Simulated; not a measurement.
# Ga4Sr4Sn4, a composed functional: a self-consistent calculation at fixed positions

Program: an electronic-structure code (development build), plane waves with its own PAW datasets. The cell is strained, with displaced atoms. It was generated, and needn't be a real material.

## Input

Lengths are in Å, energies in eV and positions fractional. Keys for the starting density, mixing and convergence are left out.

```yaml
crystal:
  lattice:
    - [4.504465, 0.173811, -0.147336]
    - [-2.101708, 4.018584, 0.002203]
    - [-0.604102, -0.338347, 19.237128]
  atoms:
    - { symbol: Ga, position: [0.322096, 0.694592, 0.164275] }
    - { symbol: Ga, position: [0.682416, 0.327675, 0.667876] }
    - { symbol: Ga, position: [0.355942, 0.661496, 0.339918] }
    - { symbol: Ga, position: [0.686567, 0.363674, 0.848896] }
    - { symbol: Sr, position: [0.989765, 0.061434, 0.9904] }
    - { symbol: Sr, position: [0.00698, 0.99576, 0.505372] }
    - { symbol: Sn, position: [0.383587, 0.593384, 0.61828] }
    - { symbol: Sn, position: [0.702927, 0.336008, 0.11655] }
    - { symbol: Sn, position: [0.333601, 0.669404, 0.886444] }
    - { symbol: Sn, position: [0.62657, 0.349481, 0.372681] }
    - { symbol: Sr, position: [0.025171, 0.994219, 0.251969] }
    - { symbol: Sr, position: [0.022182, 0.00726, 0.740563] }
kpoints:
  mp_grid: { grid: [5, 5, 1], shift: [0.0, 0.5, 0.5] }
magnetization:
  spin_polarized: false
scf:
  occupations: { method: fermi_dirac }
  lower_state_search: "off"
hamiltonian:
  pseudopotentials: { kind: paw }
  xc: { exchange: r2scan, correlation: pbe }
basis:
  ecutwfc: 500
```

## Result

- Free energy: -53535.1824 eV per cell, -4461.2652 eV per atom (its zero depends on the PAW datasets)
- Energy extrapolated to zero smearing: -53535.1329 eV per cell
- Valence electrons: 148
- k-points at the start of the run: 13
- Spin: not polarised

Electrons near each atom are the smooth valence density's integral over a sphere (radii in Å: Ga 1.40, Sr 1.40, Sn 1.40). The spheres may overlap, only waves up to 11 Å⁻¹ are summed, and the values aren't ionic charges.

| Atom | Electrons |
|---|---|
| Ga 1 | 11.94 |
| Ga 2 | 12.16 |
| Ga 3 | 12.15 |
| Ga 4 | 11.94 |
| Sr 5 | 7.99 |
| Sr 6 | 7.96 |
| Sn 7 | 12.42 |
| Sn 8 | 12.25 |
| Sn 9 | 12.34 |
| Sn 10 | 12.40 |
| Sr 11 | 8.09 |
| Sr 12 | 8.08 |

Long-wave Fourier components of the smooth valence density, as its integral over the cell times exp(-iG·r), in electrons:

| h k l | d, Å | Re | Im |
|---|---|---|---|
| 0 0 1 | 19.200 | 1.06 | -0.12 |
| 0 0 2 | 9.600 | -17.7 | 0.94 |
| 0 0 3 | 6.400 | 4.84 | 5.33 |
| 0 0 4 | 4.800 | -43.0 | 4.05 |
| 0 1 0 | 4.095 | -21.5 | -3.14 |
| 1 0 0 | 4.064 | -17.9 | 1.26 |
| 1 0 -1 | 4.035 | 14.1 | 0.21 |
| 0 1 -1 | 4.031 | -8.25 | 2.38 |
| 0 1 1 | 3.980 | 11.2 | -3.08 |
| 1 0 1 | 3.919 | -4.56 | 3.25 |
| 1 0 -2 | 3.843 | 4.45 | 4.60 |
| 0 0 5 | 3.840 | -8.91 | 5.47 |
| 1 -1 0 | 3.820 | -9.72 | 1.17 |
| 0 1 -2 | 3.810 | 9.30 | -0.46 |

This state isn't known to be the ground state.
